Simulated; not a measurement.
# Rb3Pd3Sb2, PBE: a self-consistent calculation at fixed positions

Program: an electronic-structure code (development build), plane waves with its own PAW datasets. The cell is a known structure type with other elements put in, then strained and with its atoms displaced. It was generated, and needn't be a real material.

## Input

Lengths are in Å, energies in eV and positions fractional. Keys for the starting density, mixing and convergence are left out.

```yaml
crystal:
  lattice:
    - [6.328049, -0.000314, -0.005672]
    - [-3.164296, 5.507278, -0.0156]
    - [-3.170679, 1.811227, 7.313514]
  atoms:
    - { symbol: Rb, position: [0.455326, 0.490833, 0.510565] }
    - { symbol: Pd, position: [0.508237, 0.005505, 0.974757] }
    - { symbol: Pd, position: [0.994176, 0.453258, 0.05798] }
    - { symbol: Pd, position: [0.499896, 0.500661, 0.969002] }
    - { symbol: Sb, position: [0.251353, 0.79725, 0.716498] }
    - { symbol: Sb, position: [0.769082, 0.244728, 0.276167] }
    - { symbol: Rb, position: [0.10034, 0.933705, 0.250449] }
    - { symbol: Rb, position: [0.917703, 0.099566, 0.772188] }
kpoints:
  mp_grid: { grid: [4, 4, 3], shift: [0.5, 0.0, 0.0] }
magnetization:
  spin_polarized: false
scf:
  occupations: { method: fermi_dirac }
  lower_state_search: "off"
hamiltonian:
  pseudopotentials: { kind: paw }
  xc: pbe
basis:
  ecutwfc: 420
```

## Result

- Free energy: -43690.6519 eV per cell, -5461.3315 eV per atom (its zero depends on the PAW datasets)
- Energy extrapolated to zero smearing: -43690.5531 eV per cell
- Valence electrons: 111
- k-points at the start of the run: 24
- Spin: not polarised

Electrons near each atom are the smooth valence density's integral over a sphere (radii in Å: Rb 1.40, Pd 1.40, Sb 1.40). The spheres may overlap, only waves up to 11 Å⁻¹ are summed, and the values aren't ionic charges.

| Atom | Electrons |
|---|---|
| Rb 1 | 7.45 |
| Pd 2 | 17.17 |
| Pd 3 | 17.29 |
| Pd 4 | 17.06 |
| Sb 5 | 13.16 |
| Sb 6 | 13.29 |
| Rb 7 | 7.49 |
| Rb 8 | 7.49 |

Long-wave Fourier components of the smooth valence density, as its integral over the cell times exp(-iG·r), in electrons:

| h k l | d, Å | Re | Im |
|---|---|---|---|
| 0 0 1 | 7.317 | 36.9 | 0.27 |
| 0 1 0 | 5.350 | -5.96 | -7.13 |
| 1 -1 -1 | 5.321 | -10.5 | -2.36 |
| 1 0 0 | 5.317 | -9.38 | -1.23 |
| 1 0 -1 | 4.917 | -25.9 | 16.4 |
| 1 -1 0 | 4.911 | -26.0 | 4.32 |
| 0 1 1 | 4.909 | -25.5 | 1.39 |
| 0 1 -1 | 3.900 | 9.55 | -10.7 |
| 1 -1 -2 | 3.877 | 10.1 | -5.26 |
| 1 0 1 | 3.870 | 6.54 | -7.61 |
| 0 0 2 | 3.658 | 10.7 | 0.20 |
| 1 0 -2 | 3.436 | -20.1 | 15.2 |
| 1 -1 1 | 3.431 | -15.7 | 8.38 |
| 0 1 2 | 3.422 | -19.2 | 6.10 |

This state isn't known to be the ground state.
